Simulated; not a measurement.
# SBeO12B2Nd2, PBE: a self-consistent calculation at fixed positions

Program: an electronic-structure code (development build), plane waves with its own PAW datasets. The cell is a stack of two films. It was generated, and needn't be a real material.

## Input

Lengths are in Å, energies in eV and positions fractional. Keys for the starting density, mixing and convergence are left out.

```yaml
crystal:
  lattice:
    - [4.680423, 0.00398, 0.053012]
    - [2.242136, -4.109352, 0.001781]
    - [0.1261, 0.065906, 11.202672]
  atoms:
    - { symbol: S, position: [0.645295, 0.046505, 0.129956] }
    - { symbol: Be, position: [0.96927, 0.392304, 0.05637] }
    - { symbol: O, position: [0.597185, 0.975042, 0.254411] }
    - { symbol: O, position: [0.911123, 0.147691, 0.139645] }
    - { symbol: O, position: [0.349529, 0.343704, 0.073547] }
    - { symbol: O, position: [0.730089, 0.739934, 0.08881] }
    - { symbol: B, position: [0.851734, 0.555292, 0.893166] }
    - { symbol: B, position: [0.20706, 0.879065, 0.902053] }
    - { symbol: O, position: [0.068812, 0.749685, 0.742708] }
    - { symbol: O, position: [0.562063, 0.696315, 0.759554] }
    - { symbol: O, position: [0.039418, 0.249685, 0.748126] }
    - { symbol: O, position: [0.045758, 0.230754, 0.448012] }
    - { symbol: O, position: [0.561641, 0.706534, 0.433813] }
    - { symbol: O, position: [0.11256, 0.689266, 0.420073] }
    - { symbol: O, position: [0.866376, 0.539975, 0.597841] }
    - { symbol: O, position: [0.18923, 0.900782, 0.593015] }
    - { symbol: Nd, position: [0.491238, 0.226871, 0.900869] }
    - { symbol: Nd, position: [0.499242, 0.276374, 0.59481] }
kpoints:
  mp_grid: { grid: [5, 5, 2], shift: [0.0, 0.5, 0.0] }
magnetization:
  spin_polarized: false
scf:
  occupations: { method: fermi_dirac }
  lower_state_search: "off"
hamiltonian:
  pseudopotentials: { kind: paw }
  xc: pbe
basis:
  ecutwfc: 420
```

## Result

- Free energy: -22744.7735 eV per cell, -1263.5985 eV per atom (its zero depends on the PAW datasets)
- Energy extrapolated to zero smearing: -22744.2022 eV per cell
- Valence electrons: 114
- k-points at the start of the run: 26
- Spin: not polarised

Electrons near each atom are the smooth valence density's integral over a sphere (radii in Å: S 1.32, Be 1.31, O 0.95, B 1.15, Nd 1.40). The spheres may overlap, only waves up to 11 Å⁻¹ are summed, and the values aren't ionic charges.

| Atom | Electrons |
|---|---|
| S 1 | 10.23 |
| Be 2 | 4.34 |
| O 3 | 5.87 |
| O 4 | 5.91 |
| O 5 | 5.99 |
| O 6 | 6.21 |
| B 7 | 2.46 |
| B 8 | 2.28 |
| O 9 | 5.34 |
| O 10 | 5.39 |
| O 11 | 5.36 |
| O 12 | 5.16 |
| O 13 | 5.15 |
| O 14 | 5.14 |
| O 15 | 5.29 |
| O 16 | 5.29 |
| Nd 17 | 11.88 |
| Nd 18 | 11.24 |

Long-wave Fourier components of the smooth valence density, as its integral over the cell times exp(-iG·r), in electrons:

| h k l | d, Å | Re | Im |
|---|---|---|---|
| 0 0 1 | 11.200 | -2.26 | 14.6 |
| 0 0 2 | 5.600 | 7.03 | -12.9 |
| 0 1 0 | 4.111 | 1.89 | -6.08 |
| 1 0 0 | 4.110 | -6.69 | 3.39 |
| 1 1 0 | 4.024 | -7.85 | 5.82 |
| 1 0 1 | 3.890 | 0.83 | 8.06 |
| 0 1 -1 | 3.874 | 3.44 | 0.58 |
| 0 1 1 | 3.845 | 6.84 | -18.0 |
| 1 0 -1 | 3.827 | -16.6 | 5.72 |
| 1 1 1 | 3.803 | -3.54 | 16.0 |
| 1 1 -1 | 3.771 | -9.64 | 5.64 |
| 0 0 3 | 3.733 | -9.31 | -8.89 |
| 1 0 2 | 3.354 | 4.17 | -6.66 |
| 0 1 -2 | 3.332 | -2.00 | -4.28 |

This state isn't known to be the ground state.
